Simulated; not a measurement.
# Pt2InSr2, PBE: a self-consistent calculation at fixed positions

Program: an electronic-structure code (development build), plane waves with its own PAW datasets. The cell is a known structure type with other elements put in, at an estimated volume. It was generated, and needn't be a real material.

## Input

Lengths are in Å, energies in eV and positions fractional. Keys for the starting density, mixing and convergence are left out.

```yaml
crystal:
  lattice:
    - [-2.278848, 2.966311, 4.591782]
    - [4.557696, 0.0, 0.0]
    - [2.278848, 2.966311, -4.591782]
  atoms:
    - { symbol: Pt, position: [0.73034, 0.5, 0.73034] }
    - { symbol: Pt, position: [0.26966, 0.5, 0.26966] }
    - { symbol: In, position: [0.0, 0.0, 0.0] }
    - { symbol: Sr, position: [0.69995, 0.19995, 0.30005] }
    - { symbol: Sr, position: [0.30005, 0.80005, 0.69995] }
kpoints:
  mp_grid: { grid: [4, 5, 4], shift: [0.5, 0.0, 0.5] }
magnetization:
  spin_polarized: false
scf:
  occupations: { method: cold, width: 0.2168 }
  lower_state_search: "off"
hamiltonian:
  pseudopotentials: { kind: paw }
  xc: pbe
basis:
  ecutwfc: 420
```

## Result

- Free energy: -37736.1971 eV per cell, -7547.2394 eV per atom (its zero depends on the PAW datasets)
- Energy extrapolated to zero smearing: -37736.1946 eV per cell
- Valence electrons: 69
- k-points at the start of the run: 26
- Spin: not polarised

Electrons near each atom are the smooth valence density's integral over a sphere (radii in Å: Pt 1.40, In 1.40, Sr 1.40). The spheres may overlap, only waves up to 11 Å⁻¹ are summed, and the values aren't ionic charges.

| Atom | Electrons |
|---|---|
| Pt 1 | 16.96 |
| Pt 2 | 16.96 |
| In 3 | 11.58 |
| Sr 4 | 8.09 |
| Sr 5 | 8.09 |

Long-wave Fourier components of the smooth valence density, as its integral over the cell times exp(-iG·r), in electrons:

| h k l | d, Å | Re | Im |
|---|---|---|---|
| 0 0 1 | 4.983 | 2.25 | 0.00 |
| 1 0 0 | 4.983 | 2.25 | 0.00 |
| 1 0 -1 | 4.592 | 28.0 | 0.00 |
| 0 1 0 | 4.083 | -14.0 | 0.00 |
| 1 -1 -1 | 4.083 | -14.0 | 0.00 |
| 0 1 1 | 3.614 | 0.54 | 0.00 |
| 1 -1 0 | 3.614 | 0.54 | 0.00 |
| 1 0 1 | 2.966 | -4.28 | 0.00 |
| 0 1 -1 | 2.840 | 16.7 | 0.00 |
| 1 1 0 | 2.840 | 16.7 | 0.00 |
| 1 -1 -2 | 2.840 | 16.7 | 0.00 |
| 2 -1 -1 | 2.840 | 16.7 | 0.00 |
| 1 0 -2 | 2.720 | 11.1 | 0.00 |
| 2 0 -1 | 2.720 | 11.1 | 0.00 |

This state isn't known to be the ground state.
